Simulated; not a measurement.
# Cl4Co2, PBE: a self-consistent calculation at fixed positions

Program: an electronic-structure code (development build), plane waves with its own PAW datasets. The cell is a crystal's, with a point defect. It was generated, and needn't be a real material.

## Input

Lengths are in Å, energies in eV and positions fractional. Keys for the starting density, mixing and convergence are left out.

```yaml
crystal:
  lattice:
    - [5.512548, 3.088866, -0.026982]
    - [-1.908681, 3.212127, 0.007272]
    - [-1.900991, 1.088821, 5.784051]
  atoms:
    - { symbol: Cl, position: [0.001297, 0.018892, 0.987125] }
    - { symbol: Co, position: [0.488564, 0.513699, 0.014394], spin: 3, spin_axis: [0.47944, -0.40703, -0.77747] }
    - { symbol: Cl, position: [0.311739, 0.096577, 0.766813] }
    - { symbol: Cl, position: [0.790299, 0.598144, 0.788362] }
    - { symbol: Cl, position: [0.206222, 0.397517, 0.225996] }
    - { symbol: Co, position: [0.691195, 0.892443, 0.222992], spin: 3, spin_axis: [-0.11471, -0.06884, 0.99101] }
kpoints:
  mp_grid: { grid: [3, 5, 3], shift: [0.5, 0.5, 0.5] }
magnetization:
  noncollinear: true
  spin_orbit: false
scf:
  occupations: { method: fermi_dirac, width: 0.0139 }
hamiltonian:
  pseudopotentials: { kind: paw }
  xc: pbe
basis:
  ecutwfc: 420
```

## Result

- Free energy: -14566.5553 eV per cell, -2427.7592 eV per atom (its zero depends on the PAW datasets)
- Energy extrapolated to zero smearing: -14566.5531 eV per cell
- Valence electrons: 62
- k-points at the start of the run: 23
- Spin: spinor wavefunctions
- Total spin moment of the cell: about (2.5, -3.3, 1.4) μB

Electrons near each atom are the smooth valence density's integral over a sphere (radii in Å: Cl 1.28, Co 1.39). The spheres may overlap, only waves up to 11 Å⁻¹ are summed, and the values aren't ionic charges. The spin moments are the program's own, under a smooth weight round each atom that overlaps its neighbours', so an atom can show some of a neighbour's spin and they needn't add up to the total.

| Atom | Electrons | Spin moment (x, y, z), μB |
|---|---|---|
| Cl 1 | 6.15 | 0.01, -0.01, 0.01 |
| Co 2 | 16.28 | 1.16, -1.50, 0.65 |
| Cl 3 | 6.19 | 0.05, -0.07, 0.03 |
| Cl 4 | 6.13 | 0.01, -0.01, 0.00 |
| Cl 5 | 6.14 | 0.04, -0.05, 0.02 |
| Co 6 | 15.92 | 1.20, -1.55, 0.67 |

Long-wave Fourier components of the smooth valence density, as its integral over the cell times exp(-iG·r), in electrons:

| h k l | d, Å | Re | Im |
|---|---|---|---|
| 1 0 0 | 6.205 | -14.5 | 7.79 |
| 0 0 1 | 5.776 | 26.5 | -10.4 |
| 1 0 -1 | 4.689 | -18.3 | -3.60 |
| 1 0 1 | 3.880 | -1.65 | 6.00 |
| 0 1 1 | 3.558 | -2.38 | -3.17 |
| 0 1 0 | 3.550 | -2.07 | 6.50 |
| 1 -1 -1 | 3.200 | -5.18 | 7.76 |
| 1 1 0 | 3.128 | -3.45 | 3.62 |
| 2 0 0 | 3.103 | -2.08 | -4.47 |
| 1 -1 0 | 3.036 | 22.9 | 10.8 |
| 1 1 1 | 2.984 | 24.8 | 7.01 |
| 2 0 -1 | 2.976 | 26.6 | -5.07 |
| 0 0 2 | 2.888 | -5.56 | -4.88 |
| 1 0 -2 | 2.829 | -7.09 | -12.5 |

This state isn't known to be the ground state.
